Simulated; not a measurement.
# Rh3Gd, r2SCAN: a self-consistent calculation at fixed positions

Program: an electronic-structure code (development build), plane waves with its own PAW datasets. The cell is a crystal's, with a point defect. It was generated, and needn't be a real material.

## Input

Lengths are in Å, energies in eV and positions fractional. Keys for the starting density, mixing and convergence are left out.

```yaml
crystal:
  lattice:
    - [4.290121, -0.007396, 0.018533]
    - [-0.007396, 4.141344, 0.00705]
    - [0.018533, 0.00705, 4.266109]
  atoms:
    - { symbol: Rh, position: [0.990634, 0.475744, 0.522029] }
    - { symbol: Rh, position: [0.490425, 0.003932, 0.505612] }
    - { symbol: Rh, position: [0.519478, 0.507338, 0.982631] }
    - { symbol: Gd, position: [0.969652, 0.003081, 0.989708] }
kpoints:
  mp_grid: { grid: [4, 4, 4], shift: [0.0, 0.5, 0.5] }
magnetization:
  spin_polarized: false
scf:
  occupations: { method: fermi_dirac }
  lower_state_search: standard
hamiltonian:
  pseudopotentials: { kind: paw }
  xc: r2scan
basis:
  ecutwfc: 500
```

## Result

- Free energy: -28584.6671 eV per cell, -7146.1668 eV per atom (its zero depends on the PAW datasets)
- Energy extrapolated to zero smearing: -28584.5095 eV per cell
- Valence electrons: 69
- k-points at the start of the run: 32
- Spin: not polarised

Electrons near each atom are the smooth valence density's integral over a sphere (radii in Å: Rh 1.40, Gd 1.40). The spheres may overlap, only waves up to 11 Å⁻¹ are summed, and the values aren't ionic charges.

| Atom | Electrons |
|---|---|
| Rh 1 | 16.10 |
| Rh 2 | 16.06 |
| Rh 3 | 16.10 |
| Gd 4 | 15.94 |

Long-wave Fourier components of the smooth valence density, as its integral over the cell times exp(-iG·r), in electrons:

| h k l | d, Å | Re | Im |
|---|---|---|---|
| 1 0 0 | 4.290 | -0.20 | 4.19 |
| 0 0 1 | 4.266 | -0.03 | 4.67 |
| 0 1 0 | 4.141 | 0.08 | -1.99 |
| 1 0 1 | 3.038 | -0.55 | 3.99 |
| 1 0 -1 | 3.012 | 0.13 | 2.72 |
| 1 -1 0 | 2.985 | -0.41 | 1.46 |
| 0 1 1 | 2.977 | -0.20 | 0.59 |
| 1 1 0 | 2.974 | -0.29 | -2.64 |
| 0 1 -1 | 2.966 | -0.59 | 3.71 |
| 1 -1 1 | 2.450 | 34.2 | 1.01 |
| 1 1 1 | 2.450 | 34.5 | 2.11 |
| 1 -1 -1 | 2.442 | 34.4 | 1.06 |
| 1 1 -1 | 2.430 | 33.6 | 2.11 |
| 2 0 0 | 2.145 | 28.6 | 2.68 |

This state isn't known to be the ground state.
